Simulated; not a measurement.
# Hg8O4Cl4, r2SCAN: a self-consistent calculation at fixed positions

Program: an electronic-structure code (development build), plane waves with its own PAW datasets. The cell is strained, with displaced atoms. It was generated, and needn't be a real material.

## Input

Lengths are in Å, energies in eV and positions fractional. Keys for the starting density, mixing and convergence are left out.

```yaml
crystal:
  lattice:
    - [0.025407, 6.116284, 0.019196]
    - [2.090266, -3.03108, 5.682712]
    - [7.773724, 0.014846, -5.72126]
  atoms:
    - { symbol: Hg, position: [0.512864, 0.468332, 0.495715] }
    - { symbol: Hg, position: [0.963677, 0.463769, 0.000763] }
    - { symbol: Hg, position: [0.603127, 0.009198, 0.768477] }
    - { symbol: Hg, position: [0.372864, 0.957758, 0.230957] }
    - { symbol: O, position: [0.734277, 0.170267, 0.955642] }
    - { symbol: O, position: [0.53675, 0.842857, 0.541051] }
    - { symbol: O, position: [0.288934, 0.855865, 0.029509] }
    - { symbol: O, position: [0.388477, 0.151953, 0.471631] }
    - { symbol: Cl, position: [0.496472, 0.384354, 0.125896] }
    - { symbol: Cl, position: [0.065968, 0.62904, 0.335945] }
    - { symbol: Cl, position: [0.522747, 0.621215, 0.867787] }
    - { symbol: Cl, position: [0.897794, 0.396553, 0.632224] }
    - { symbol: Hg, position: [0.289742, 0.120675, 0.901293] }
    - { symbol: Hg, position: [0.169445, 0.929426, 0.622462] }
    - { symbol: Hg, position: [0.771482, 0.893472, 0.126937] }
    - { symbol: Hg, position: [0.870343, 0.127795, 0.392967] }
kpoints:
  mp_grid: { grid: [4, 3, 2], shift: [0.5, 0.5, 0.0] }
magnetization:
  spin_polarized: false
scf:
  occupations: { method: fermi_dirac }
  lower_state_search: "off"
hamiltonian:
  pseudopotentials: { kind: paw }
  xc: r2scan
basis:
  ecutwfc: 500
```

## Result

- Free energy: -117222.4081 eV per cell, -7326.4005 eV per atom (its zero depends on the PAW datasets)
- Energy extrapolated to zero smearing: -117222.4078 eV per cell
- Valence electrons: 212
- k-points at the start of the run: 12
- Spin: not polarised

Electrons near each atom are the smooth valence density's integral over a sphere (radii in Å: Hg 1.40, O 0.95, Cl 1.28). The spheres may overlap, only waves up to 11 Å⁻¹ are summed, and the values aren't ionic charges.

| Atom | Electrons |
|---|---|
| Hg 1 | 18.69 |
| Hg 2 | 18.87 |
| Hg 3 | 19.05 |
| Hg 4 | 18.82 |
| O 5 | 5.92 |
| O 6 | 5.47 |
| O 7 | 5.61 |
| O 8 | 5.64 |
| Cl 9 | 6.27 |
| Cl 10 | 6.19 |
| Cl 11 | 6.17 |
| Cl 12 | 6.18 |
| Hg 13 | 18.67 |
| Hg 14 | 18.50 |
| Hg 15 | 18.51 |
| Hg 16 | 18.49 |

Long-wave Fourier components of the smooth valence density, as its integral over the cell times exp(-iG·r), in electrons:

| h k l | d, Å | Re | Im |
|---|---|---|---|
| 0 0 1 | 9.275 | 5.78 | -1.32 |
| 0 1 0 | 5.831 | 49.2 | -9.42 |
| 0 1 -1 | 5.698 | -5.42 | -0.50 |
| 1 0 0 | 5.439 | -20.9 | 0.71 |
| 1 -1 0 | 5.394 | -22.1 | -9.81 |
| 1 0 -1 | 4.968 | -1.11 | 11.6 |
| 1 -1 1 | 4.958 | -6.07 | -2.13 |
| 0 0 2 | 4.637 | 25.2 | -1.13 |
| 1 0 1 | 4.457 | 16.0 | -5.04 |
| 0 1 1 | 4.416 | 9.06 | 3.95 |
| 1 -1 -1 | 4.414 | -27.0 | 3.43 |
| 0 1 -2 | 4.247 | -73.7 | -12.6 |
| 1 -1 2 | 3.773 | 6.18 | -9.35 |
| 1 0 -2 | 3.767 | 9.46 | 3.79 |

This state isn't known to be the ground state.
